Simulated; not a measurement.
# ScAu, a composed functional: a self-consistent calculation at fixed positions

Program: an electronic-structure code (development build), plane waves with its own PAW datasets. The cell matches entry 1510291 of the Crystallography Open Database, at 0.971 times its volume per atom.

## Input

Lengths are in Å, energies in eV and positions fractional. Keys for the starting density, mixing and convergence are left out.

```yaml
crystal:
  lattice:
    - [3.336556, 0.0, 0.0]
    - [0.0, 3.336556, 0.0]
    - [0.0, 0.0, 3.336556]
  atoms:
    - { symbol: Sc, position: [0.5, 0.5, 0.5] }
    - { symbol: Au, position: [0.0, 0.0, 0.0] }
kpoints:
  mp_grid: { grid: [4, 4, 4], shift: [0, 0, 0] }
magnetization:
  spin_polarized: false
scf:
  occupations: { method: fermi_dirac, width: 0.0474 }
hamiltonian:
  pseudopotentials: { kind: paw }
  xc:
    exchange: hjs_pbesol
    correlation: pbesol
    exx: { coeff: 0.157, omega: 0.235 }
basis:
  ecutwfc: 420
```

## Result

The hybrid ran on the mesh above. Its free energy and density were then corrected to a 5×5×5 mesh, by adding the change that a PBEsol run showed between the two meshes.

- Free energy: -15149.4515 eV per cell, -7574.7258 eV per atom (its zero depends on the PAW datasets)
- Valence electrons: 30
- k-points at the start of the run: 10
- Spin: not polarised

Electrons near each atom are the smooth valence density's integral over a sphere (radii in Å: Sc 1.40, Au 1.40). The spheres may overlap, only waves up to 11 Å⁻¹ are summed, and the values aren't ionic charges.

| Atom | Electrons |
|---|---|
| Sc 1 | 9.54 |
| Au 2 | 18.01 |

Long-wave Fourier components of the smooth valence density, as its integral over the cell times exp(-iG·r), in electrons:

| h k l | d, Å | Re | Im |
|---|---|---|---|
| 0 0 1 | 3.337 | 5.98 | 0.00 |
| 0 1 0 | 3.337 | 5.98 | 0.00 |
| 1 0 0 | 3.337 | 5.98 | 0.00 |
| 0 1 1 | 2.359 | 13.9 | 0.00 |
| 0 1 -1 | 2.359 | 13.9 | 0.00 |
| 1 0 1 | 2.359 | 13.9 | 0.00 |
| 1 0 -1 | 2.359 | 13.9 | 0.00 |
| 1 1 0 | 2.359 | 13.9 | 0.00 |
| 1 -1 0 | 2.359 | 13.9 | 0.00 |
| 1 1 1 | 1.926 | 2.61 | 0.00 |
| 1 1 -1 | 1.926 | 2.61 | 0.00 |
| 1 -1 1 | 1.926 | 2.61 | 0.00 |
| 1 -1 -1 | 1.926 | 2.61 | 0.00 |
| 0 0 2 | 1.668 | 7.86 | 0.00 |

This state isn't known to be the ground state.
